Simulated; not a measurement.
# Sr4Pd4Al2, PBE: a self-consistent calculation at fixed positions

Program: an electronic-structure code (development build), plane waves with its own PAW datasets. The cell is strained, with displaced atoms. It was generated, and needn't be a real material.

## Input

Lengths are in Å, energies in eV and positions fractional. Keys for the starting density, mixing and convergence are left out.

```yaml
crystal:
  lattice:
    - [-5.140964, 0.008168, 2.954176]
    - [5.292181, -0.035879, 3.214753]
    - [0.042657, 7.784035, 3.048741]
  atoms:
    - { symbol: Sr, position: [0.291809, 0.617774, 0.105874] }
    - { symbol: Sr, position: [0.764373, 0.406097, 0.899624] }
    - { symbol: Sr, position: [0.386669, 0.54078, 0.596673] }
    - { symbol: Sr, position: [0.136932, 0.974725, 0.417623] }
    - { symbol: Pd, position: [0.754196, 0.073363, 0.25045] }
    - { symbol: Pd, position: [0.303323, 0.981346, 0.75823] }
    - { symbol: Pd, position: [0.814434, 0.014595, 0.74653] }
    - { symbol: Pd, position: [0.756707, 0.572454, 0.253113] }
    - { symbol: Al, position: [0.003524, 0.985728, 0.995836] }
    - { symbol: Al, position: [0.749872, 0.246174, 0.492198] }
kpoints:
  mp_grid: { grid: [4, 4, 3], shift: [0.0, 0.0, 0.5] }
magnetization:
  spin_polarized: false
scf:
  occupations: { method: cold, width: 0.28 }
  lower_state_search: "off"
hamiltonian:
  pseudopotentials: { kind: paw }
  xc: pbe
basis:
  ecutwfc: 420
```

## Result

- Free energy: -43149.7373 eV per cell, -4314.9737 eV per atom (its zero depends on the PAW datasets)
- Energy extrapolated to zero smearing: -43149.7398 eV per cell
- Valence electrons: 118
- k-points at the start of the run: 26
- Spin: not polarised

Electrons near each atom are the smooth valence density's integral over a sphere (radii in Å: Sr 1.40, Pd 1.40, Al 1.40). The spheres may overlap, only waves up to 11 Å⁻¹ are summed, and the values aren't ionic charges.

| Atom | Electrons |
|---|---|
| Sr 1 | 8.06 |
| Sr 2 | 8.05 |
| Sr 3 | 8.05 |
| Sr 4 | 8.06 |
| Pd 5 | 17.29 |
| Pd 6 | 17.31 |
| Pd 7 | 17.31 |
| Pd 8 | 17.30 |
| Al 9 | 2.18 |
| Al 10 | 2.21 |

Long-wave Fourier components of the smooth valence density, as its integral over the cell times exp(-iG·r), in electrons:

| h k l | d, Å | Re | Im |
|---|---|---|---|
| 0 0 1 | 7.798 | -0.70 | 0.33 |
| 1 -1 0 | 5.212 | -2.31 | 1.11 |
| 0 1 0 | 5.142 | 21.3 | 2.55 |
| 0 1 1 | 5.104 | -2.79 | 23.0 |
| 1 0 0 | 4.933 | 1.81 | 22.0 |
| 1 0 1 | 4.923 | 23.3 | 1.85 |
| 1 -1 1 | 4.349 | -9.59 | -1.70 |
| 1 -1 -1 | 4.317 | -9.27 | 1.55 |
| 0 0 2 | 3.899 | -44.5 | 1.07 |
| 0 1 -1 | 3.776 | -9.56 | -21.2 |
| 0 1 2 | 3.731 | -20.2 | 9.94 |
| 1 0 -1 | 3.680 | -20.3 | 7.92 |
| 1 0 2 | 3.668 | -10.1 | -20.1 |
| 1 -1 2 | 3.134 | 19.7 | -3.17 |

This state isn't known to be the ground state.
